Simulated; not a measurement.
# O6TaYSr2, PBE: a self-consistent calculation at fixed positions

Program: an electronic-structure code (development build), plane waves with its own PAW datasets. The cell is a known structure type with other elements put in, at an estimated volume. It was generated, and needn't be a real material.

## Input

Lengths are in Å, energies in eV and positions fractional. Keys for the starting density, mixing and convergence are left out.

```yaml
crystal:
  lattice:
    - [0.0, 5.806539, 0.0]
    - [5.806539, 0.0, 0.0]
    - [2.90327, 2.90327, -4.117985]
  atoms:
    - { symbol: O, position: [0.278, 0.242, 0.0] }
    - { symbol: O, position: [0.242, 0.722, 0.0] }
    - { symbol: O, position: [0.722, 0.758, 0.0] }
    - { symbol: O, position: [0.758, 0.278, 0.0] }
    - { symbol: Ta, position: [0.5, 0.5, 0.0] }
    - { symbol: O, position: [0.269, 0.269, 0.462] }
    - { symbol: O, position: [0.731, 0.731, 0.538] }
    - { symbol: "Y", position: [0.0, 0.0, 0.0] }
    - { symbol: Sr, position: [0.75, 0.25, 0.5] }
    - { symbol: Sr, position: [0.25, 0.75, 0.5] }
kpoints:
  mp_grid: { grid: [4, 4, 5], shift: [0.0, 0.0, 0.0] }
magnetization:
  spin_polarized: false
scf:
  occupations: { method: fermi_dirac }
  lower_state_search: "off"
hamiltonian:
  pseudopotentials: { kind: paw }
  xc: pbe
basis:
  ecutwfc: 420
```

## Result

- Free energy: -24289.9898 eV per cell, -2428.9990 eV per atom (its zero depends on the PAW datasets)
- Energy extrapolated to zero smearing: -24289.9898 eV per cell
- Valence electrons: 80
- k-points at the start of the run: 42
- Spin: not polarised

Electrons near each atom are the smooth valence density's integral over a sphere (radii in Å: O 0.95, Ta 1.40, Y 1.40, Sr 1.40). The spheres may overlap, only waves up to 11 Å⁻¹ are summed, and the values aren't ionic charges.

| Atom | Electrons |
|---|---|
| O 1 | 5.77 |
| O 2 | 5.77 |
| O 3 | 5.77 |
| O 4 | 5.77 |
| Ta 5 | 12.30 |
| O 6 | 5.79 |
| O 7 | 5.79 |
| Y 8 | 9.44 |
| Sr 9 | 7.98 |
| Sr 10 | 7.98 |

Long-wave Fourier components of the smooth valence density, as its integral over the cell times exp(-iG·r), in electrons:

| h k l | d, Å | Re | Im |
|---|---|---|---|
| 0 1 0 | 4.746 | -4.23 | 0.00 |
| 1 0 0 | 4.746 | -4.23 | 0.00 |
| 0 1 1 | 4.746 | -4.23 | 0.00 |
| 1 0 1 | 4.746 | -4.23 | 0.00 |
| 0 0 1 | 4.118 | 14.1 | 0.00 |
| 1 1 1 | 4.106 | 13.5 | 0.00 |
| 1 -1 0 | 4.106 | 13.5 | 0.00 |
| 1 1 0 | 2.908 | 11.4 | 0.00 |
| 1 1 2 | 2.908 | 11.4 | 0.00 |
| 1 -1 1 | 2.908 | 11.4 | 0.00 |
| 1 -1 -1 | 2.908 | 11.4 | 0.00 |
| 0 2 1 | 2.903 | 11.9 | 0.00 |
| 2 0 1 | 2.903 | 11.9 | 0.00 |
| 0 1 -1 | 2.482 | 0.95 | 0.00 |

This state isn't known to be the ground state.
